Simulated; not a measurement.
# Ru4B6VH2, a composed functional: a self-consistent calculation at fixed positions

Program: an electronic-structure code (development build), plane waves with its own PAW datasets. The cell is a stack of two films. It was generated, and needn't be a real material.

## Input

Lengths are in Å, energies in eV and positions fractional. Keys for the starting density, mixing and convergence are left out.

```yaml
crystal:
  lattice:
    - [2.811379, 0.04163, 0.053249]
    - [1.369637, -2.545209, 0.049647]
    - [0.274505, -0.137049, 15.443772]
  atoms:
    - { symbol: Ru, position: [0.059667, 0.299872, 0.186068] }
    - { symbol: Ru, position: [0.334783, 0.62356, 0.574687] }
    - { symbol: Ru, position: [0.085719, 0.336079, 0.361617] }
    - { symbol: Ru, position: [0.414465, 0.711921, 0.759897] }
    - { symbol: B, position: [0.030946, 0.30566, 0.043738] }
    - { symbol: B, position: [0.413119, 0.612669, 0.454627] }
    - { symbol: B, position: [0.087267, 0.329479, 0.490238] }
    - { symbol: B, position: [0.404986, 0.611671, 0.079461] }
    - { symbol: B, position: [0.102114, 0.247618, 0.671282] }
    - { symbol: B, position: [0.45331, 0.642318, 0.267569] }
    - { symbol: V, position: [0.883123, 0.656768, 0.902746] }
    - { symbol: H, position: [0.198927, 0.062353, 0.948693] }
    - { symbol: H, position: [0.57578, 0.407073, 0.849985] }
kpoints:
  mp_grid: { grid: [7, 7, 2], shift: [0.5, 0.5, 0.5] }
magnetization:
  spin_polarized: false
scf:
  occupations: { method: fermi_dirac }
  lower_state_search: "off"
hamiltonian:
  pseudopotentials: { kind: paw }
  xc: { exchange: { b88: 0.1, slater: 0.9 }, correlation: vwn5 }
basis:
  ecutwfc: 420
```

## Result

- Free energy: -26913.2539 eV per cell, -2070.2503 eV per atom (its zero depends on the PAW datasets)
- Energy extrapolated to zero smearing: -26913.1553 eV per cell
- Valence electrons: 97
- k-points at the start of the run: 49
- Spin: not polarised

Electrons near each atom are the smooth valence density's integral over a sphere (radii in Å: Ru 1.40, B 1.15, V 1.40, H 0.66). The spheres may overlap, only waves up to 11 Å⁻¹ are summed, and the values aren't ionic charges.

| Atom | Electrons |
|---|---|
| Ru 1 | 15.78 |
| Ru 2 | 16.15 |
| Ru 3 | 15.90 |
| Ru 4 | 15.71 |
| B 5 | 3.25 |
| B 6 | 3.98 |
| B 7 | 4.03 |
| B 8 | 3.24 |
| B 9 | 3.25 |
| B 10 | 3.39 |
| V 11 | 12.75 |
| H 12 | 0.75 |
| H 13 | 0.85 |

Long-wave Fourier components of the smooth valence density, as its integral over the cell times exp(-iG·r), in electrons:

| h k l | d, Å | Re | Im |
|---|---|---|---|
| 0 0 1 | 15.434 | -7.07 | 1.24 |
| 0 0 2 | 7.717 | -9.47 | 3.11 |
| 0 0 3 | 5.145 | -7.79 | 5.39 |
| 0 0 4 | 3.858 | -7.80 | 0.05 |
| 0 0 5 | 3.087 | 9.69 | 24.0 |
| 0 0 6 | 2.572 | -11.7 | -15.4 |
| 0 1 0 | 2.565 | -21.9 | 3.71 |
| 0 1 1 | 2.538 | -20.2 | 1.60 |
| 0 1 -1 | 2.523 | 27.9 | 1.94 |
| 1 0 0 | 2.495 | 8.29 | -16.0 |
| 1 0 1 | 2.472 | 4.11 | -4.24 |
| 1 0 -1 | 2.454 | 7.28 | 27.2 |
| 0 1 2 | 2.448 | -2.82 | 1.22 |
| 1 1 0 | 2.434 | -4.31 | -14.6 |

This state isn't known to be the ground state.
